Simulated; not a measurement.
# Pb8Pd4, a composed functional: a self-consistent calculation at fixed positions

Program: an electronic-structure code (development build), plane waves with its own PAW datasets. The cell is a slab in vacuum. It was generated, and needn't be a real material.

## Input

Lengths are in Å, energies in eV and positions fractional. Keys for the starting density, mixing and convergence are left out.

```yaml
crystal:
  lattice:
    - [5.612116, 0.0, 0.0]
    - [-1.592091, -5.446377, 0.0]
    - [0.0, 0.0, 21.589096]
  atoms:
    - { symbol: Pb, position: [0.753638, 0.565049, 0.032282] }
    - { symbol: Pb, position: [0.32389, 0.981994, 0.236123] }
    - { symbol: Pb, position: [0.215536, 0.465728, 0.134231] }
    - { symbol: Pb, position: [0.792755, 0.869332, 0.339541] }
    - { symbol: Pb, position: [0.834299, 0.854079, 0.174165] }
    - { symbol: Pb, position: [0.407105, 0.260196, 0.37595] }
    - { symbol: Pb, position: [0.34981, 0.953032, 0.066656] }
    - { symbol: Pb, position: [0.923914, 0.362032, 0.272916] }
    - { symbol: Pd, position: [0.682757, 0.320645, 0.153368] }
    - { symbol: Pd, position: [0.2536, 0.724246, 0.359061] }
    - { symbol: Pd, position: [0.89667, 0.087549, 0.051129] }
    - { symbol: Pd, position: [0.465303, 0.513983, 0.254067] }
kpoints:
  mp_grid: { grid: [4, 4, 1], shift: [0.0, 0.0, 0.0] }
magnetization:
  spin_polarized: false
scf:
  occupations: { method: fermi_dirac }
  lower_state_search: "off"
hamiltonian:
  pseudopotentials: { kind: paw }
  xc: { exchange: pbe, correlation: lyp }
basis:
  ecutwfc: 420
```

## Result

- Free energy: -123007.2517 eV per cell, -10250.6043 eV per atom (its zero depends on the PAW datasets)
- Energy extrapolated to zero smearing: -123007.1354 eV per cell
- Valence electrons: 184
- k-points at the start of the run: 10
- Spin: not polarised

Electrons near each atom are the smooth valence density's integral over a sphere (radii in Å: Pb 1.40, Pd 1.40). The spheres may overlap, only waves up to 11 Å⁻¹ are summed, and the values aren't ionic charges.

| Atom | Electrons |
|---|---|
| Pb 1 | 11.96 |
| Pb 2 | 12.10 |
| Pb 3 | 12.09 |
| Pb 4 | 12.03 |
| Pb 5 | 12.10 |
| Pb 6 | 11.95 |
| Pb 7 | 12.02 |
| Pb 8 | 12.09 |
| Pd 9 | 17.32 |
| Pd 10 | 17.17 |
| Pd 11 | 17.20 |
| Pd 12 | 17.32 |

Long-wave Fourier components of the smooth valence density, as the integral over the cell of the density times exp(-iG·r), in electrons:

| h k l | d, Å | Re | Im |
|---|---|---|---|
| 0 0 1 | 21.589 | 39.0 | -132 |
| 0 0 2 | 10.794 | -32.3 | -21.1 |
| 0 0 3 | 7.196 | 23.7 | -20.2 |
| 0 1 0 | 5.446 | -4.30 | -1.49 |
| 0 0 4 | 5.397 | -12.6 | -29.3 |
| 1 0 0 | 5.387 | -9.20 | 5.29 |
| 0 1 1 | 5.281 | 4.29 | -2.18 |
| 0 1 -1 | 5.281 | 5.47 | -19.7 |
| 1 0 1 | 5.226 | 8.44 | 35.5 |
| 1 0 -1 | 5.226 | 12.2 | 12.0 |
| 0 1 2 | 4.862 | -1.05 | -2.77 |
| 0 1 -2 | 4.862 | 34.1 | -0.03 |
| 1 0 2 | 4.820 | 35.4 | 1.43 |
| 1 0 -2 | 4.820 | -8.29 | 16.2 |

This state isn't known to be the ground state.
